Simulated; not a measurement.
# Ge2Au2Y2, PBE: a self-consistent calculation at fixed positions

Program: an electronic-structure code (development build), plane waves with its own PAW datasets. The cell matches entry 1510171 of the Crystallography Open Database, at 1.025 times its volume per atom.

## Input

Lengths are in Å, energies in eV and positions fractional. Keys for the starting density, mixing and convergence are left out.

```yaml
crystal:
  lattice:
    - [2.223285, 3.85084, 0.0]
    - [-2.223285, 3.85084, 0.0]
    - [0.0, 0.0, 7.369206]
  atoms:
    - { symbol: Ge, position: [0.3333, 0.3334, 0.825] }
    - { symbol: Ge, position: [0.6666, 0.6667, 0.325] }
    - { symbol: Au, position: [0.3333, 0.3334, 0.25] }
    - { symbol: Au, position: [0.6666, 0.6667, 0.75] }
    - { symbol: "Y", position: [0.0, 0.0, 0.0341] }
    - { symbol: "Y", position: [0.0, 0.0, 0.5341] }
kpoints:
  mp_grid: { grid: [5, 5, 3], shift: [0.0, 0.0, 0.0] }
magnetization:
  spin_polarized: false
scf:
  occupations: { method: fermi_dirac }
  lower_state_search: "off"
hamiltonian:
  pseudopotentials: { kind: paw }
  xc: pbe
basis:
  ecutwfc: 420
```

## Result

- Free energy: -42591.0901 eV per cell, -7098.5150 eV per atom (its zero depends on the PAW datasets)
- Energy extrapolated to zero smearing: -42591.0674 eV per cell
- Valence electrons: 88
- k-points at the start of the run: 24
- Spin: not polarised

Electrons near each atom are the smooth valence density's integral over a sphere (radii in Å: Ge 1.40, Au 1.40, Y 1.40). The spheres may overlap, only waves up to 11 Å⁻¹ are summed, and the values aren't ionic charges.

| Atom | Electrons |
|---|---|
| Ge 1 | 13.04 |
| Ge 2 | 13.04 |
| Au 3 | 18.04 |
| Au 4 | 18.04 |
| Y 5 | 8.85 |
| Y 6 | 8.85 |

Long-wave Fourier components of the smooth valence density, as its integral over the cell times exp(-iG·r), in electrons:

| h k l | d, Å | Re | Im |
|---|---|---|---|
| 0 1 0 | 3.851 | -11.7 | 0.01 |
| 1 0 0 | 3.851 | -11.7 | -0.01 |
| 1 1 0 | 3.851 | -11.6 | 0.00 |
| 0 0 2 | 3.685 | -28.2 | 12.1 |
| 0 1 1 | 3.413 | -6.48 | -8.21 |
| 0 1 -1 | 3.413 | 6.47 | -8.21 |
| 1 0 1 | 3.413 | -6.47 | -8.21 |
| 1 0 -1 | 3.413 | 6.48 | -8.21 |
| 1 1 1 | 3.413 | 6.48 | 8.21 |
| 1 1 -1 | 3.413 | -6.48 | 8.21 |
| 0 1 2 | 2.662 | 23.8 | -11.0 |
| 0 1 -2 | 2.662 | 23.8 | 11.0 |
| 1 0 2 | 2.662 | 23.8 | -11.0 |
| 1 0 -2 | 2.662 | 23.8 | 11.0 |

This state isn't known to be the ground state.
